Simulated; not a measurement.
# Li2Tm2O6, PBE +U: a self-consistent calculation at fixed positions

Program: an electronic-structure code (development build), plane waves with its own PAW datasets. The cell is a known structure type with other elements put in, at an estimated volume. It was generated, and needn't be a real material.

## Input

Lengths are in Å, energies in eV and positions fractional. Keys for the starting density, mixing and convergence are left out.

```yaml
crystal:
  lattice:
    - [2.6968191, 4.67102088, 0.0]
    - [-2.6968191, 4.67102088, 0.0]
    - [0.0, -3.11401392, 4.83922875]
  atoms:
    - { symbol: Li, position: [0.3021, 0.3021, 0.9063] }
    - { symbol: Li, position: [0.8021, 0.8021, 0.4063] }
    - { symbol: Tm, position: [0.0192, 0.0192, 0.0576], spin: 2.0 }
    - { symbol: Tm, position: [0.5192, 0.5192, 0.5576], spin: 2.0 }
    - { symbol: O, position: [0.1311, 0.3783, 0.2499] }
    - { symbol: O, position: [0.7405, 0.1311, 0.2499] }
    - { symbol: O, position: [0.3783, 0.7405, 0.2499] }
    - { symbol: O, position: [0.2405, 0.8783, 0.7499] }
    - { symbol: O, position: [0.8783, 0.6311, 0.7499] }
    - { symbol: O, position: [0.6311, 0.2405, 0.7499] }
kpoints:
  mp_grid: { grid: [4, 4, 4], shift: [0.0, 0.0, 0.0] }
magnetization:
  spin_polarized: true
scf:
  occupations: { method: fermi_dirac }
hamiltonian:
  pseudopotentials: { kind: paw }
  xc: pbe
  hubbard:
    projectors: all-electron-ortho-atomic
    sites: [{ species: Tm, l: f, u_eff: 3.23 }]
basis:
  ecutwfc: 420
```

## Result

- Free energy: -29637.2300 eV per cell, -2963.7230 eV per atom (its zero depends on the PAW datasets)
- Energy extrapolated to zero smearing: -29637.1278 eV per cell
- Valence electrons: 88
- k-points at the start of the run: 36 (the crystal's symmetry wasn't imposed)
- Spin: collinear
- Total spin moment of the cell: about 8.0 μB

Electrons near each atom are the smooth valence density's integral over a sphere (radii in Å: Li 1.40, Tm 1.40, O 0.95). The spheres may overlap, only waves up to 11 Å⁻¹ are summed, and the values aren't ionic charges. The spin moments are the program's own, from other spheres that don't overlap.

| Atom | Electrons | Spin moment, μB |
|---|---|---|
| Li 1 | 2.85 | 0.00 |
| Li 2 | 2.85 | 0.00 |
| Tm 3 | 21.59 | 2.15 |
| Tm 4 | 21.59 | 2.15 |
| O 5 | 5.62 | 0.53 |
| O 6 | 5.62 | 0.54 |
| O 7 | 5.62 | 0.54 |
| O 8 | 5.62 | 0.54 |
| O 9 | 5.62 | 0.53 |
| O 10 | 5.62 | 0.54 |

Long-wave Fourier components of the smooth valence density, as its integral over the cell times exp(-iG·r), in electrons:

| h k l | d, Å | Re | Im |
|---|---|---|---|
| 0 1 -1 | 3.928 | 35.6 | 4.87 |
| 1 0 -1 | 3.928 | 35.6 | 4.87 |
| 1 1 0 | 3.928 | 35.6 | -4.86 |
| 0 1 1 | 2.866 | 24.1 | -16.7 |
| 1 0 1 | 2.866 | 24.1 | -16.7 |
| 1 1 -2 | 2.866 | 24.1 | 16.7 |
| 1 -1 0 | 2.697 | 21.0 | 0.00 |
| 1 2 -1 | 2.697 | 21.0 | 0.01 |
| 2 1 -1 | 2.697 | 21.0 | 0.01 |
| 0 0 2 | 2.420 | -1.00 | -14.9 |
| 1 -1 1 | 2.356 | 17.5 | 0.01 |
| 1 -1 -1 | 2.356 | -17.5 | 0.01 |
| 1 2 0 | 2.356 | 17.6 | 0.01 |
| 1 2 -2 | 2.356 | -17.6 | 0.01 |

This state isn't known to be the ground state. An open f shell has many self-consistent states, and a run often ends in a higher one.
